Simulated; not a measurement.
# ReH4O3, PBE: a self-consistent calculation at fixed positions

Program: an electronic-structure code (development build), plane waves with its own PAW datasets. The system is an isolated atom, molecule or cluster in a periodic box.

## Input

Lengths are in Å, energies in eV and positions fractional. Keys for the starting density, mixing and convergence are left out.

```yaml
crystal:
  lattice:
    - [14.713571, 0.0, 0.0]
    - [0.0, 14.713571, 0.0]
    - [0.0, 0.0, 14.713571]
  atoms:
    - { symbol: Re, position: [0.5, 0.5, 0.5] }
    - { symbol: H, position: [0.62854289, 0.5, 0.5] }
    - { symbol: O, position: [0.5, 0.642939946, 0.5] }
    - { symbol: H, position: [0.5, 0.670805376, 0.559808729] }
    - { symbol: O, position: [0.357060054, 0.5, 0.5] }
    - { symbol: H, position: [0.329194624, 0.5, 0.559808729] }
    - { symbol: O, position: [0.5, 0.357060054, 0.5] }
    - { symbol: H, position: [0.5, 0.329194624, 0.559808729] }
kpoints:
  mp_grid: { grid: [1, 1, 1], shift: [0.0, 0.0, 0.0] }
magnetization:
  spin_polarized: false
scf:
  occupations: { method: fermi_dirac, width: 0.0304 }
  lower_state_search: "off"
hamiltonian:
  pseudopotentials: { kind: paw }
  xc: pbe
basis:
  ecutwfc: 420
```

## Result

- Free energy: -12626.7740 eV per cell, -1578.3468 eV per atom (its zero depends on the PAW datasets)
- Energy extrapolated to zero smearing: -12626.7412 eV per cell
- Valence electrons: 37
- k-points at the start of the run: 1
- Spin: not polarised

Electrons near each atom are the smooth valence density's integral over a sphere (radii in Å: Re 1.40, H 0.66, O 0.95). The spheres may overlap, only waves up to 11 Å⁻¹ are summed, and the values aren't ionic charges.

| Atom | Electrons |
|---|---|
| Re 1 | 13.10 |
| H 2 | 0.62 |
| O 3 | 5.72 |
| H 4 | 1.03 |
| O 5 | 5.73 |
| H 6 | 1.03 |
| O 7 | 5.72 |
| H 8 | 1.03 |

Long-wave Fourier components of the smooth valence density, as its integral over the cell times exp(-iG·r), in electrons:

| h k l | d, Å | Re | Im |
|---|---|---|---|
| 0 0 1 | 14.714 | -36.1 | 0.81 |
| 0 1 0 | 14.714 | -30.8 | 0.00 |
| 1 0 0 | 14.714 | -33.1 | -4.73 |
| 0 1 1 | 10.404 | 30.0 | -0.56 |
| 0 1 -1 | 10.404 | 30.0 | 0.56 |
| 1 0 1 | 10.404 | 32.5 | 3.96 |
| 1 0 -1 | 10.404 | 32.1 | 5.30 |
| 1 1 0 | 10.404 | 27.0 | 4.66 |
| 1 -1 0 | 10.404 | 27.0 | 4.66 |
| 1 1 1 | 8.495 | -26.6 | -4.13 |
| 1 1 -1 | 8.495 | -26.1 | -4.99 |
| 1 -1 1 | 8.495 | -26.6 | -4.13 |
| 1 -1 -1 | 8.495 | -26.1 | -4.99 |
| 0 0 2 | 7.357 | 33.4 | -1.43 |

This state isn't known to be the ground state.
